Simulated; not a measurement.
# AgBiS2, PBE: a self-consistent calculation at fixed positions

Program: an electronic-structure code (development build), plane waves with its own PAW datasets. The cell is a known structure type with other elements put in, then strained and with its atoms displaced. It was generated, and needn't be a real material.

## Input

Lengths are in Å, energies in eV and positions fractional. Keys for the starting density, mixing and convergence are left out.

```yaml
crystal:
  lattice:
    - [1.288407, -3.996461, 0.022688]
    - [-0.03175, 2.201266, -3.494783]
    - [5.862747, 3.942256, 0.006836]
  atoms:
    - { symbol: Ag, position: [0.019603, 0.058825, 0.991626] }
    - { symbol: Bi, position: [0.451319, 0.449207, 0.508685] }
    - { symbol: S, position: [0.215255, 0.741457, 0.791987] }
    - { symbol: S, position: [0.775018, 0.273284, 0.262973] }
kpoints:
  mp_grid: { grid: [5, 5, 3], shift: [0.5, 0.5, 0.0] }
magnetization:
  spin_polarized: false
scf:
  occupations: { method: fermi_dirac }
  lower_state_search: "off"
hamiltonian:
  pseudopotentials: { kind: paw }
  xc: pbe
basis:
  ecutwfc: 420
```

## Result

- Free energy: -21791.8864 eV per cell, -5447.9716 eV per atom (its zero depends on the PAW datasets)
- Energy extrapolated to zero smearing: -21791.8859 eV per cell
- Valence electrons: 46
- k-points at the start of the run: 38
- Spin: not polarised

Electrons near each atom are the smooth valence density's integral over a sphere (radii in Å: Ag 1.40, Bi 1.40, S 1.32). The spheres may overlap, only waves up to 11 Å⁻¹ are summed, and the values aren't ionic charges.

| Atom | Electrons |
|---|---|
| Ag 1 | 17.87 |
| Bi 2 | 12.56 |
| S 3 | 5.20 |
| S 4 | 5.16 |

Long-wave Fourier components of the smooth valence density, as the integral over the cell of the density times exp(-iG·r), in electrons:

| h k l | d, Å | Re | Im |
|---|---|---|---|
| 0 0 1 | 6.679 | 5.49 | 1.47 |
| 1 0 0 | 3.558 | 6.47 | -4.41 |
| 1 -1 -1 | 3.554 | 3.49 | 2.02 |
| 0 1 0 | 3.485 | 3.77 | -7.77 |
| 1 -1 0 | 3.425 | 15.8 | 2.75 |
| 1 0 -1 | 3.364 | 15.7 | -0.53 |
| 0 1 1 | 3.346 | 15.2 | -0.62 |
| 0 0 2 | 3.340 | 16.4 | 2.57 |
| 1 0 1 | 2.956 | 24.9 | 0.29 |
| 1 -1 -2 | 2.912 | 24.2 | 4.43 |
| 0 1 -1 | 2.885 | 22.9 | -1.72 |
| 1 -1 1 | 2.710 | 4.25 | 3.93 |
| 0 1 2 | 2.662 | 4.17 | -4.33 |
| 1 0 -2 | 2.648 | 3.63 | -5.87 |

This state isn't known to be the ground state.
